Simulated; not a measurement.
# Ga2N2, CAM-B3LYP: a self-consistent calculation at fixed positions

Program: an electronic-structure code (development build), plane waves with its own PAW datasets. The cell is a known structure type with other elements put in, at an estimated volume. It was generated, and needn't be a real material.

## Input

Lengths are in Å, energies in eV and positions fractional. Keys for the starting density, mixing and convergence are left out.

```yaml
crystal:
  lattice:
    - [1.56752, 2.715025, 0.0]
    - [-1.56752, 2.715025, 0.0]
    - [0.0, 0.0, 5.190866]
  atoms:
    - { symbol: Ga, position: [0.66667, 0.66666, 0.0] }
    - { symbol: Ga, position: [0.33334, 0.33333, 0.5] }
    - { symbol: "N", position: [0.66667, 0.66666, 0.375] }
    - { symbol: "N", position: [0.33334, 0.33333, 0.875] }
kpoints:
  mp_grid: { grid: [4, 4, 2], shift: [0, 0, 0] }
magnetization:
  spin_polarized: false
scf:
  occupations: { method: fermi_dirac }
hamiltonian:
  pseudopotentials: { kind: paw }
  xc: cam_b3lyp
basis:
  ecutwfc: 420
```

## Result

The hybrid ran on the mesh above. Its free energy and density were then corrected to a 7×7×4 mesh, by adding the change that a BLYP run showed between the two meshes.

- Free energy: -8359.9944 eV per cell, -2089.9986 eV per atom (its zero depends on the PAW datasets)
- Valence electrons: 36
- k-points at the start of the run: 8
- Spin: not polarised

Electrons near each atom are the smooth valence density's integral over a sphere (radii in Å: Ga 1.40, N 1.02). The spheres may overlap, only waves up to 11 Å⁻¹ are summed, and the values aren't ionic charges.

| Atom | Electrons |
|---|---|
| Ga 1 | 13.12 |
| Ga 2 | 13.12 |
| N 3 | 5.11 |
| N 4 | 5.11 |

Long-wave Fourier components of the smooth valence density, as its integral over the cell times exp(-iG·r), in electrons:

| h k l | d, Å | Re | Im |
|---|---|---|---|
| 1 1 0 | 2.715 | -11.9 | 0.00 |
| 0 1 0 | 2.715 | -11.9 | 0.00 |
| 1 0 0 | 2.715 | -11.9 | 0.00 |
| 0 0 2 | 2.595 | 16.7 | 6.29 |
| 1 1 1 | 2.406 | -3.48 | -10.3 |
| 1 1 -1 | 2.406 | 3.48 | -10.3 |
| 0 1 1 | 2.406 | 3.48 | 10.3 |
| 0 1 -1 | 2.406 | -3.48 | 10.3 |
| 1 0 1 | 2.406 | 3.48 | 10.3 |
| 1 0 -1 | 2.406 | -3.48 | 10.3 |
| 1 1 2 | 1.876 | -6.69 | -1.82 |
| 1 1 -2 | 1.876 | -6.69 | 1.82 |
| 0 1 2 | 1.876 | -6.69 | -1.82 |
| 0 1 -2 | 1.876 | -6.69 | 1.82 |

This state isn't known to be the ground state.
